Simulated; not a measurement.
# Cs3CeF6, a composed functional: a self-consistent calculation at fixed positions

Program: an electronic-structure code (development build), plane waves with its own PAW datasets. The cell matches entry 1527530 of the Crystallography Open Database, at 1.048 times its volume per atom.

## Input

Lengths are in Å, energies in eV and positions fractional. Keys for the starting density, mixing and convergence are left out.

```yaml
crystal:
  lattice:
    - [0.0, 5.04328868, 5.04328868]
    - [5.04328868, 0.0, 5.04328868]
    - [5.04328868, 5.04328868, 0.0]
  atoms:
    - { symbol: Cs, position: [0.5, 0.5, 0.5] }
    - { symbol: Cs, position: [0.25, 0.25, 0.25] }
    - { symbol: Cs, position: [0.75, 0.75, 0.75] }
    - { symbol: Ce, position: [0.0, 0.0, 0.0] }
    - { symbol: F, position: [0.8, 0.2, 0.2] }
    - { symbol: F, position: [0.2, 0.8, 0.2] }
    - { symbol: F, position: [0.2, 0.8, 0.8] }
    - { symbol: F, position: [0.8, 0.2, 0.8] }
    - { symbol: F, position: [0.2, 0.2, 0.8] }
    - { symbol: F, position: [0.8, 0.8, 0.2] }
kpoints:
  mp_grid: { grid: [3, 3, 3], shift: [0.0, 0.0, 0.0] }
magnetization:
  spin_polarized: false
scf:
  occupations: { method: fermi_dirac, width: 0.0377 }
hamiltonian:
  pseudopotentials: { kind: paw }
  xc: { exchange: r2scan, correlation: pbe }
basis:
  ecutwfc: 500
```

## Result

- Free energy: -28516.7960 eV per cell, -2851.6796 eV per atom (its zero depends on the PAW datasets)
- Energy extrapolated to zero smearing: -28516.7693 eV per cell
- Valence electrons: 81
- k-points at the start of the run: 4
- Spin: not polarised

Electrons near each atom are the smooth valence density's integral over a sphere (radii in Å: Cs 1.40, Ce 1.40, F 0.96). The spheres may overlap, only waves up to 11 Å⁻¹ are summed, and the values aren't ionic charges.

| Atom | Electrons |
|---|---|
| Cs 1 | 6.71 |
| Cs 2 | 6.67 |
| Cs 3 | 6.67 |
| Ce 4 | 10.34 |
| F 5 | 6.81 |
| F 6 | 6.81 |
| F 7 | 6.81 |
| F 8 | 6.81 |
| F 9 | 6.81 |
| F 10 | 6.81 |

Long-wave Fourier components of the smooth valence density, as its integral over the cell times exp(-iG·r), in electrons:

| h k l | d, Å | Re | Im |
|---|---|---|---|
| 0 1 0 | 5.824 | 14.9 | 0.00 |
| 1 0 0 | 5.824 | 14.9 | 0.00 |
| 1 1 1 | 5.824 | 14.9 | 0.00 |
| 0 0 1 | 5.824 | 14.9 | 0.00 |
| 0 1 1 | 5.043 | 18.2 | 0.00 |
| 1 0 1 | 5.043 | 18.2 | 0.00 |
| 1 1 0 | 5.043 | 18.2 | 0.00 |
| 1 1 2 | 3.566 | 10.5 | 0.00 |
| 1 2 1 | 3.566 | 10.5 | 0.00 |
| 1 -1 0 | 3.566 | 10.5 | 0.00 |
| 2 1 1 | 3.566 | 10.5 | 0.00 |
| 0 1 -1 | 3.566 | 10.5 | 0.00 |
| 1 0 -1 | 3.566 | 10.5 | 0.00 |
| 0 2 1 | 3.041 | -0.46 | 0.00 |

This state isn't known to be the ground state.
